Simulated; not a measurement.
# K2I6, r2SCAN: a self-consistent calculation at fixed positions

Program: an electronic-structure code (development build), plane waves with its own PAW datasets. The cell is a known structure type with other elements put in, at an estimated volume. It was generated, and needn't be a real material.

## Input

Lengths are in Å, energies in eV and positions fractional. Keys for the starting density, mixing and convergence are left out.

```yaml
crystal:
  lattice:
    - [3.821782, 6.619521, 0.0]
    - [-3.821782, 6.619521, 0.0]
    - [0.0, -4.413014, 7.119009]
  atoms:
    - { symbol: K, position: [0.182, 0.182, 0.546] }
    - { symbol: K, position: [0.818, 0.818, 0.454] }
    - { symbol: I, position: [0.422, 0.0785, 0.2415] }
    - { symbol: I, position: [0.741, 0.422, 0.2415] }
    - { symbol: I, position: [0.0785, 0.741, 0.2415] }
    - { symbol: I, position: [0.578, 0.9215, 0.7585] }
    - { symbol: I, position: [0.259, 0.578, 0.7585] }
    - { symbol: I, position: [0.9215, 0.259, 0.7585] }
kpoints:
  mp_grid: { grid: [3, 3, 3], shift: [0.0, 0.0, 0.0] }
magnetization:
  spin_polarized: false
scf:
  occupations: { method: fermi_dirac }
  lower_state_search: "off"
hamiltonian:
  pseudopotentials: { kind: paw }
  xc: r2scan
basis:
  ecutwfc: 500
```

## Result

- Free energy: -48254.3042 eV per cell, -6031.7880 eV per atom (its zero depends on the PAW datasets)
- Energy extrapolated to zero smearing: -48253.9954 eV per cell
- Valence electrons: 120
- k-points at the start of the run: 6
- Spin: not polarised

Electrons near each atom are the smooth valence density's integral over a sphere (radii in Å: K 1.40, I 1.40). The spheres may overlap, only waves up to 11 Å⁻¹ are summed, and the values aren't ionic charges.

| Atom | Electrons |
|---|---|
| K 1 | 7.99 |
| K 2 | 7.99 |
| I 3 | 14.99 |
| I 4 | 14.99 |
| I 5 | 14.99 |
| I 6 | 14.99 |
| I 7 | 14.99 |
| I 8 | 14.99 |

Long-wave Fourier components of the smooth valence density, as its integral over the cell times exp(-iG·r), in electrons:

| h k l | d, Å | Re | Im |
|---|---|---|---|
| 0 0 1 | 7.119 | -10.1 | 0.00 |
| 1 0 0 | 6.323 | 4.54 | 0.00 |
| 1 1 -1 | 6.323 | 4.54 | 0.00 |
| 0 1 0 | 6.323 | 4.54 | 0.00 |
| 0 1 -1 | 5.626 | -11.2 | 0.00 |
| 1 0 -1 | 5.626 | -11.2 | 0.00 |
| 1 1 0 | 5.626 | -11.2 | 0.00 |
| 1 0 1 | 4.156 | -0.43 | 0.00 |
| 0 1 1 | 4.156 | -0.43 | 0.00 |
| 1 1 -2 | 4.156 | -0.43 | 0.00 |
| 2 1 -1 | 3.822 | -23.9 | 0.00 |
| 1 -1 0 | 3.822 | -23.9 | 0.00 |
| 1 2 -1 | 3.822 | -23.9 | 0.00 |
| 1 0 -2 | 3.589 | 11.0 | 0.00 |

This state isn't known to be the ground state.
